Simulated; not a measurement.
# O2NaCu, PBE0: a self-consistent calculation at fixed positions

Program: an electronic-structure code (development build), plane waves with its own PAW datasets. The cell matches entry 1527508 of the Crystallography Open Database, at 0.994 times its volume per atom.

## Input

Lengths are in Å, energies in eV and positions fractional. Keys for the starting density, mixing and convergence are left out.

```yaml
crystal:
  lattice:
    - [2.74264114, 0.0, 0.0]
    - [-4.11432101, 5.23588958, 0.0]
    - [-1.37279769, -0.03350454, 3.17065485]
  atoms:
    - { symbol: O, position: [0.805, 0.23, 0.92] }
    - { symbol: O, position: [0.195, 0.77, 0.08] }
    - { symbol: Na, position: [0.5, 0.5, 0.5] }
    - { symbol: Cu, position: [0.0, 0.0, 0.0], spin: 1.0 }
kpoints:
  mp_grid: { grid: [5, 2, 3], shift: [0, 0, 0] }
magnetization:
  spin_polarized: true
scf:
  occupations: { method: fermi_dirac, width: 0.0343 }
hamiltonian:
  pseudopotentials: { kind: paw }
  xc: pbe0
basis:
  ecutwfc: 420
```

## Result

The hybrid ran on the mesh above. Its free energy and density were then corrected to a 9×4×6 mesh, by adding the change that a PBE run showed between the two meshes.

- Free energy: -9244.2600 eV per cell, -2311.0650 eV per atom (its zero depends on the PAW datasets)
- Valence electrons: 40
- k-points at the start of the run: 16
- Spin: collinear, with every site's spin moment under 0.01 μB

Electrons near each atom are the smooth valence density's integral over a sphere (radii in Å: O 0.95, Na 1.40, Cu 1.40). The spheres may overlap, only waves up to 11 Å⁻¹ are summed, and the values aren't ionic charges.

| Atom | Electrons |
|---|---|
| O 1 | 5.68 |
| O 2 | 5.68 |
| Na 3 | 8.47 |
| Cu 4 | 19.75 |

Long-wave Fourier components of the smooth valence density, as its integral over the cell times exp(-iG·r), in electrons:

| h k l | d, Å | Re | Im |
|---|---|---|---|
| 0 1 0 | 5.236 | 10.5 | 0.00 |
| 0 0 1 | 3.171 | 16.0 | 0.00 |
| 0 1 -1 | 2.725 | 17.0 | 0.00 |
| 0 1 1 | 2.700 | 24.9 | 0.00 |
| 0 2 0 | 2.618 | 11.8 | 0.00 |
| 1 -1 -1 | 2.450 | 2.58 | 0.00 |
| 1 -2 0 | 2.450 | 2.58 | 0.00 |
| 1 -2 -1 | 2.446 | 12.2 | 0.00 |
| 1 -1 0 | 2.445 | 12.2 | 0.00 |
| 1 0 -1 | 2.046 | 21.8 | 0.00 |
| 1 -3 0 | 2.046 | 21.8 | 0.00 |
| 1 -3 -1 | 2.038 | 8.23 | 0.00 |
| 1 0 0 | 2.037 | 8.23 | 0.00 |
| 0 2 -1 | 2.029 | 0.18 | 0.00 |

This state isn't known to be the ground state.
